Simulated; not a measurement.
# CaCs2As2, PBE: a self-consistent calculation at fixed positions

Program: an electronic-structure code (development build), plane waves with its own PAW datasets. The cell is a known structure type with other elements put in, then strained and with its atoms displaced. It was generated, and needn't be a real material.

## Input

Lengths are in Å, energies in eV and positions fractional. Keys for the starting density, mixing and convergence are left out.

```yaml
crystal:
  lattice:
    - [2.64763, 4.424188, -0.058505]
    - [-2.547206, 4.366208, 0.042971]
    - [-0.166711, -0.014735, 8.673193]
  atoms:
    - { symbol: Ca, position: [0.010242, 0.000795, 0.006297] }
    - { symbol: Cs, position: [0.336371, 0.342835, 0.632397] }
    - { symbol: Cs, position: [0.663322, 0.675253, 0.360507] }
    - { symbol: As, position: [0.315493, 0.351014, 0.252052] }
    - { symbol: As, position: [0.651656, 0.683216, 0.755546] }
kpoints:
  mp_grid: { grid: [4, 4, 2], shift: [0.5, 0.5, 0.0] }
magnetization:
  spin_polarized: false
scf:
  occupations: { method: fermi_dirac }
  lower_state_search: "off"
hamiltonian:
  pseudopotentials: { kind: paw }
  xc: pbe
basis:
  ecutwfc: 420
```

## Result

- Free energy: -22870.0587 eV per cell, -4574.0117 eV per atom (its zero depends on the PAW datasets)
- Energy extrapolated to zero smearing: -22869.9205 eV per cell
- Valence electrons: 58
- k-points at the start of the run: 16
- Spin: not polarised

Electrons near each atom are the smooth valence density's integral over a sphere (radii in Å: Ca 1.40, Cs 1.40, As 1.40). The spheres may overlap, only waves up to 11 Å⁻¹ are summed, and the values aren't ionic charges.

| Atom | Electrons |
|---|---|
| Ca 1 | 8.21 |
| Cs 2 | 6.75 |
| Cs 3 | 6.76 |
| As 4 | 13.89 |
| As 5 | 13.86 |

Long-wave Fourier components of the smooth valence density, as its integral over the cell times exp(-iG·r), in electrons:

| h k l | d, Å | Re | Im |
|---|---|---|---|
| 0 0 1 | 8.668 | -0.79 | -0.59 |
| 1 0 0 | 4.514 | -10.6 | -1.78 |
| 0 1 0 | 4.426 | -10.6 | 1.61 |
| 1 1 0 | 4.394 | -10.4 | -0.16 |
| 0 0 2 | 4.334 | -18.9 | 0.56 |
| 1 0 -1 | 4.063 | 24.4 | 2.51 |
| 0 1 1 | 3.993 | -4.56 | 2.09 |
| 1 0 1 | 3.947 | -4.88 | -2.13 |
| 1 1 -1 | 3.924 | -4.87 | -1.29 |
| 1 1 1 | 3.915 | 23.6 | -1.18 |
| 0 1 -1 | 3.893 | 23.8 | -1.23 |
| 1 0 -2 | 3.183 | 22.4 | 1.47 |
| 0 1 2 | 3.147 | 10.4 | -1.95 |
| 1 1 -2 | 3.090 | 10.5 | 0.98 |

This state isn't known to be the ground state.
